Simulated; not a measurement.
# Nd2Cr2As2O2, PBE: a self-consistent calculation at fixed positions

Program: an electronic-structure code (development build), plane waves with its own PAW datasets. The cell matches entry 4336804 of the Crystallography Open Database, at 1.005 times its volume per atom.

## Input

Lengths are in Å, energies in eV and positions fractional. Keys for the starting density, mixing and convergence are left out.

```yaml
crystal:
  lattice:
    - [3.976396, 0.0, 0.0]
    - [0.0, 3.976396, 0.0]
    - [0.0, 0.0, 8.8903]
  atoms:
    - { symbol: Nd, position: [0.25, 0.25, 0.1346] }
    - { symbol: Nd, position: [0.75, 0.75, 0.8654] }
    - { symbol: Cr, position: [0.75, 0.25, 0.5] }
    - { symbol: Cr, position: [0.25, 0.75, 0.5] }
    - { symbol: As, position: [0.25, 0.25, 0.6688] }
    - { symbol: As, position: [0.75, 0.75, 0.3312] }
    - { symbol: O, position: [0.75, 0.25, 0.0] }
    - { symbol: O, position: [0.25, 0.75, 0.0] }
kpoints:
  mp_grid: { grid: [5, 5, 2], shift: [0.0, 0.0, 0.5] }
magnetization:
  spin_polarized: false
scf:
  occupations: { method: fermi_dirac }
  lower_state_search: "off"
hamiltonian:
  pseudopotentials: { kind: paw }
  xc: pbe
basis:
  ecutwfc: 420
```

## Result

- Free energy: -32269.9183 eV per cell, -4033.7398 eV per atom (its zero depends on the PAW datasets)
- Energy extrapolated to zero smearing: -32269.2866 eV per cell
- Valence electrons: 98
- k-points at the start of the run: 6
- Spin: not polarised

Electrons near each atom are the smooth valence density's integral over a sphere (radii in Å: Nd 1.40, Cr 1.40, As 1.40, O 0.95). The spheres may overlap, only waves up to 11 Å⁻¹ are summed, and the values aren't ionic charges.

| Atom | Electrons |
|---|---|
| Nd 1 | 11.59 |
| Nd 2 | 11.59 |
| Cr 3 | 13.40 |
| Cr 4 | 13.40 |
| As 5 | 14.28 |
| As 6 | 14.28 |
| O 7 | 5.70 |
| O 8 | 5.70 |

Long-wave Fourier components of the smooth valence density, as its integral over the cell times exp(-iG·r), in electrons:

| h k l | d, Å | Re | Im |
|---|---|---|---|
| 0 0 1 | 8.890 | -12.1 | 0.00 |
| 0 0 2 | 4.445 | 18.4 | 0.00 |
| 0 1 1 | 3.630 | 7.58 | 0.00 |
| 0 1 -1 | 3.630 | -7.58 | 0.00 |
| 1 0 1 | 3.630 | 7.58 | 0.00 |
| 1 0 -1 | 3.630 | -7.58 | 0.00 |
| 0 1 2 | 2.964 | -29.8 | 0.00 |
| 0 1 -2 | 2.964 | 29.8 | 0.00 |
| 1 0 2 | 2.964 | -29.8 | 0.00 |
| 1 0 -2 | 2.964 | 29.8 | 0.00 |
| 0 0 3 | 2.963 | -0.23 | 0.00 |
| 1 1 0 | 2.812 | -4.76 | 0.00 |
| 1 -1 0 | 2.812 | 4.76 | 0.00 |
| 1 1 1 | 2.681 | -7.26 | 0.00 |

This state isn't known to be the ground state.
